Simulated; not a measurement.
# Bi3Ba2, PBE: a self-consistent calculation at fixed positions

Program: an electronic-structure code (development build), plane waves with its own PAW datasets. The cell is strained, with displaced atoms. It was generated, and needn't be a real material.

## Input

Lengths are in Å, energies in eV and positions fractional. Keys for the starting density, mixing and convergence are left out.

```yaml
crystal:
  lattice:
    - [-2.335611, 3.908863, 4.871165]
    - [4.677613, -0.003442, 0.00584]
    - [2.329904, 3.866181, -4.839759]
  atoms:
    - { symbol: Bi, position: [0.99397, 0.032824, 0.018952] }
    - { symbol: Bi, position: [0.689535, 0.480967, 0.714701] }
    - { symbol: Bi, position: [0.293037, 0.457624, 0.32355] }
    - { symbol: Ba, position: [0.70032, 0.243227, 0.260844] }
    - { symbol: Ba, position: [0.295731, 0.767611, 0.765018] }
kpoints:
  mp_grid: { grid: [3, 4, 3], shift: [0.0, 0.0, 0.5] }
magnetization:
  spin_polarized: false
scf:
  occupations: { method: fermi_dirac }
  lower_state_search: "off"
hamiltonian:
  pseudopotentials: { kind: paw }
  xc: pbe
basis:
  ecutwfc: 420
```

## Result

- Free energy: -49091.9660 eV per cell, -9818.3932 eV per atom (its zero depends on the PAW datasets)
- Energy extrapolated to zero smearing: -49091.9096 eV per cell
- Valence electrons: 65
- k-points at the start of the run: 19
- Spin: not polarised

Electrons near each atom are the smooth valence density's integral over a sphere (radii in Å: Bi 1.40, Ba 1.40). The spheres may overlap, only waves up to 11 Å⁻¹ are summed, and the values aren't ionic charges.

| Atom | Electrons |
|---|---|
| Bi 1 | 12.88 |
| Bi 2 | 12.97 |
| Bi 3 | 12.97 |
| Ba 4 | 7.42 |
| Ba 5 | 7.41 |

Long-wave Fourier components of the smooth valence density, as its integral over the cell times exp(-iG·r), in electrons:

| h k l | d, Å | Re | Im |
|---|---|---|---|
| 1 0 0 | 6.095 | 0.19 | -0.02 |
| 0 0 1 | 6.047 | 4.28 | -0.50 |
| 1 0 -1 | 4.858 | 21.9 | 4.66 |
| 0 1 0 | 4.219 | -9.59 | -6.27 |
| 1 -1 -1 | 4.210 | -9.01 | 4.43 |
| 1 -1 0 | 4.011 | 7.74 | 0.89 |
| 0 1 1 | 4.005 | 4.88 | -1.66 |
| 1 0 1 | 3.887 | 3.76 | -0.43 |
| 1 1 0 | 3.100 | 18.7 | -0.47 |
| 2 -1 -1 | 3.096 | 19.8 | 4.24 |
| 0 1 -1 | 3.090 | 21.5 | 1.67 |
| 1 -1 -2 | 3.081 | 18.5 | 5.65 |
| 2 0 0 | 3.047 | -10.6 | -0.94 |
| 0 0 2 | 3.023 | -11.1 | 2.20 |

This state isn't known to be the ground state.
